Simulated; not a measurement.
# Ag2Cd3Ce2, PBE: a self-consistent calculation at fixed positions

Program: an electronic-structure code (development build), plane waves with its own PAW datasets. The cell is a crystal's, with a point defect. It was generated, and needn't be a real material.

## Input

Lengths are in Å, energies in eV and positions fractional. Keys for the starting density, mixing and convergence are left out.

```yaml
crystal:
  lattice:
    - [-3.193831, -0.040075, 3.268916]
    - [3.246361, 0.001657, 3.321446]
    - [0.041732, 6.427001, -0.038418]
  atoms:
    - { symbol: Ag, position: [0.996573, 0.004151, 0.978454] }
    - { symbol: Ag, position: [0.489152, 0.498285, 0.484428] }
    - { symbol: Cd, position: [0.009916, 0.518967, 0.248947] }
    - { symbol: Cd, position: [0.482002, 0.981883, 0.740867] }
    - { symbol: Cd, position: [0.012869, 0.487755, 0.750146] }
    - { symbol: Ce, position: [0.002477, 0.014094, 0.508181] }
    - { symbol: Ce, position: [0.506914, 0.503616, 0.017951] }
kpoints:
  mp_grid: { grid: [4, 4, 3], shift: [0.0, 0.0, 0.0] }
magnetization:
  spin_polarized: false
scf:
  occupations: { method: fermi_dirac }
  lower_state_search: "off"
hamiltonian:
  pseudopotentials: { kind: paw }
  xc: pbe
basis:
  ecutwfc: 420
```

## Result

- Free energy: -53092.1981 eV per cell, -7584.5997 eV per atom (its zero depends on the PAW datasets)
- Energy extrapolated to zero smearing: -53092.0132 eV per cell
- Valence electrons: 122
- k-points at the start of the run: 26
- Spin: not polarised

Electrons near each atom are the smooth valence density's integral over a sphere (radii in Å: Ag 1.40, Cd 1.40, Ce 1.40). The spheres may overlap, only waves up to 11 Å⁻¹ are summed, and the values aren't ionic charges.

| Atom | Electrons |
|---|---|
| Ag 1 | 18.31 |
| Ag 2 | 18.31 |
| Cd 3 | 19.24 |
| Cd 4 | 19.23 |
| Cd 5 | 19.22 |
| Ce 6 | 9.64 |
| Ce 7 | 9.59 |

Long-wave Fourier components of the smooth valence density, as its integral over the cell times exp(-iG·r), in electrons:

| h k l | d, Å | Re | Im |
|---|---|---|---|
| 0 0 1 | 6.426 | -1.04 | 18.2 |
| 0 1 0 | 4.643 | -16.6 | 1.50 |
| 1 0 0 | 4.568 | 16.6 | -4.77 |
| 0 1 1 | 3.765 | 16.6 | 20.0 |
| 0 1 -1 | 3.762 | 13.9 | -19.2 |
| 1 0 -1 | 3.755 | 15.3 | 12.6 |
| 1 0 1 | 3.693 | 19.1 | -8.97 |
| 1 1 0 | 3.295 | -4.84 | -0.50 |
| 1 -1 0 | 3.220 | -5.39 | 3.08 |
| 0 0 2 | 3.213 | -6.36 | 2.67 |
| 1 1 -1 | 2.946 | -4.80 | 12.2 |
| 1 1 1 | 2.918 | 6.02 | -13.5 |
| 1 -1 -1 | 2.894 | 3.46 | 12.2 |
| 1 -1 1 | 2.864 | -2.24 | -13.1 |

This state isn't known to be the ground state.
